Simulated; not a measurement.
# PrB2, r2SCAN: a self-consistent calculation at fixed positions

Program: an electronic-structure code (development build), plane waves with its own PAW datasets. The cell is a known structure type with other elements put in, then strained and with its atoms displaced. It was generated, and needn't be a real material.

## Input

Lengths are in Å, energies in eV and positions fractional. Keys for the starting density, mixing and convergence are left out.

```yaml
crystal:
  lattice:
    - [3.561654, -0.045414, -0.077867]
    - [-1.820156, 3.094069, 0.080146]
    - [-0.086298, 0.052742, 3.969968]
  atoms:
    - { symbol: Pr, position: [0.018624, 0.010966, 0.990893] }
    - { symbol: B, position: [0.334858, 0.683992, 0.517238] }
    - { symbol: B, position: [0.669545, 0.302938, 0.516193] }
kpoints:
  mp_grid: { grid: [6, 6, 5], shift: [0.0, 0.0, 0.5] }
magnetization:
  spin_polarized: true
scf:
  occupations: { method: fermi_dirac }
hamiltonian:
  pseudopotentials: { kind: paw }
  xc: r2scan
basis:
  ecutwfc: 500
```

## Result

- Free energy: -7262.4973 eV per cell, -2420.8324 eV per atom (its zero depends on the PAW datasets)
- Energy extrapolated to zero smearing: -7262.4645 eV per cell
- Valence electrons: 19
- k-points at the start of the run: 92
- Spin: collinear
- Total spin moment of the cell: about 2.0 μB

Electrons near each atom are the smooth valence density's integral over a sphere (radii in Å: Pr 1.40, B 1.15). The spheres may overlap, only waves up to 11 Å⁻¹ are summed, and the values aren't ionic charges. The spin moments are the program's own, from other spheres that don't overlap.

| Atom | Electrons | Spin moment, μB |
|---|---|---|
| Pr 1 | 10.52 | 1.88 |
| B 2 | 2.70 | -0.02 |
| B 3 | 2.71 | -0.02 |

Long-wave Fourier components of the smooth valence density, as its integral over the cell times exp(-iG·r), in electrons:

| h k l | d, Å | Re | Im |
|---|---|---|---|
| 0 0 1 | 3.966 | 3.90 | 0.89 |
| 1 -1 0 | 3.112 | 3.99 | -0.18 |
| 0 1 0 | 3.070 | 4.69 | -0.45 |
| 1 0 0 | 3.046 | 4.22 | -0.65 |
| 1 -1 -1 | 2.511 | 5.37 | -0.36 |
| 0 1 1 | 2.459 | 4.65 | -0.10 |
| 1 0 -1 | 2.444 | 4.78 | -0.58 |
| 0 1 -1 | 2.398 | 4.36 | -0.36 |
| 1 -1 1 | 2.390 | 4.80 | -0.16 |
| 1 0 1 | 2.388 | 4.59 | -0.34 |
| 0 0 2 | 1.983 | 3.01 | 0.11 |
| 1 -2 0 | 1.793 | 2.01 | -0.01 |
| 2 -1 0 | 1.779 | 1.97 | -0.29 |
| 1 1 0 | 1.755 | 1.74 | -0.26 |

This state isn't known to be the ground state. An open f shell has many self-consistent states, and a run often ends in a higher one.
